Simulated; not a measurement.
# I2Be2Sb2, r2SCAN: a self-consistent calculation at fixed positions

Program: an electronic-structure code (development build), plane waves with its own PAW datasets. The cell is a known structure type with other elements put in, then strained and with its atoms displaced. It was generated, and needn't be a real material.

## Input

Lengths are in Å, energies in eV and positions fractional. Keys for the starting density, mixing and convergence are left out.

```yaml
crystal:
  lattice:
    - [4.161911, -0.029852, -0.067433]
    - [-0.029852, 3.923726, -0.134296]
    - [-0.154737, -0.308168, 9.482275]
  atoms:
    - { symbol: I, position: [0.208951, 0.376374, 0.676194] }
    - { symbol: I, position: [0.730079, 0.830772, 0.370316] }
    - { symbol: Be, position: [0.186192, 0.16497, 0.166924] }
    - { symbol: Be, position: [0.793204, 0.814021, 0.799236] }
    - { symbol: Sb, position: [0.691955, 0.171612, 0.977284] }
    - { symbol: Sb, position: [0.216266, 0.79504, 0.960847] }
kpoints:
  mp_grid: { grid: [4, 5, 2], shift: [0.5, 0.5, 0.0] }
magnetization:
  spin_polarized: false
scf:
  occupations: { method: fermi_dirac }
  lower_state_search: "off"
hamiltonian:
  pseudopotentials: { kind: paw }
  xc: r2scan
basis:
  ecutwfc: 500
```

## Result

- Free energy: -28235.6316 eV per cell, -4705.9386 eV per atom (its zero depends on the PAW datasets)
- Energy extrapolated to zero smearing: -28235.5983 eV per cell
- Valence electrons: 68
- k-points at the start of the run: 20
- Spin: not polarised

Electrons near each atom are the smooth valence density's integral over a sphere (radii in Å: I 1.40, Be 1.31, Sb 1.40). The spheres may overlap, only waves up to 11 Å⁻¹ are summed, and the values aren't ionic charges.

| Atom | Electrons |
|---|---|
| I 1 | 15.10 |
| I 2 | 15.03 |
| Be 3 | 1.33 |
| Be 4 | 1.87 |
| Sb 5 | 13.52 |
| Sb 6 | 13.56 |

Long-wave Fourier components of the smooth valence density, as its integral over the cell times exp(-iG·r), in electrons:

| h k l | d, Å | Re | Im |
|---|---|---|---|
| 0 0 1 | 9.462 | 10.7 | 8.18 |
| 0 0 2 | 4.731 | 11.5 | 11.4 |
| 1 0 0 | 4.160 | 0.68 | 0.02 |
| 0 1 0 | 3.917 | 6.09 | 3.16 |
| 1 0 -1 | 3.856 | -20.8 | -7.25 |
| 1 0 1 | 3.762 | 17.3 | 0.50 |
| 0 1 -1 | 3.708 | -4.96 | 7.59 |
| 0 1 1 | 3.536 | 20.1 | -12.8 |
| 1 0 -2 | 3.177 | 14.5 | 9.13 |
| 0 0 3 | 3.154 | 32.6 | 0.99 |
| 0 1 -2 | 3.122 | 27.8 | -9.83 |
| 1 0 2 | 3.074 | -20.3 | 1.93 |
| 0 1 2 | 2.922 | -6.66 | 16.1 |
| 1 -1 0 | 2.875 | -2.77 | 11.1 |

This state isn't known to be the ground state.
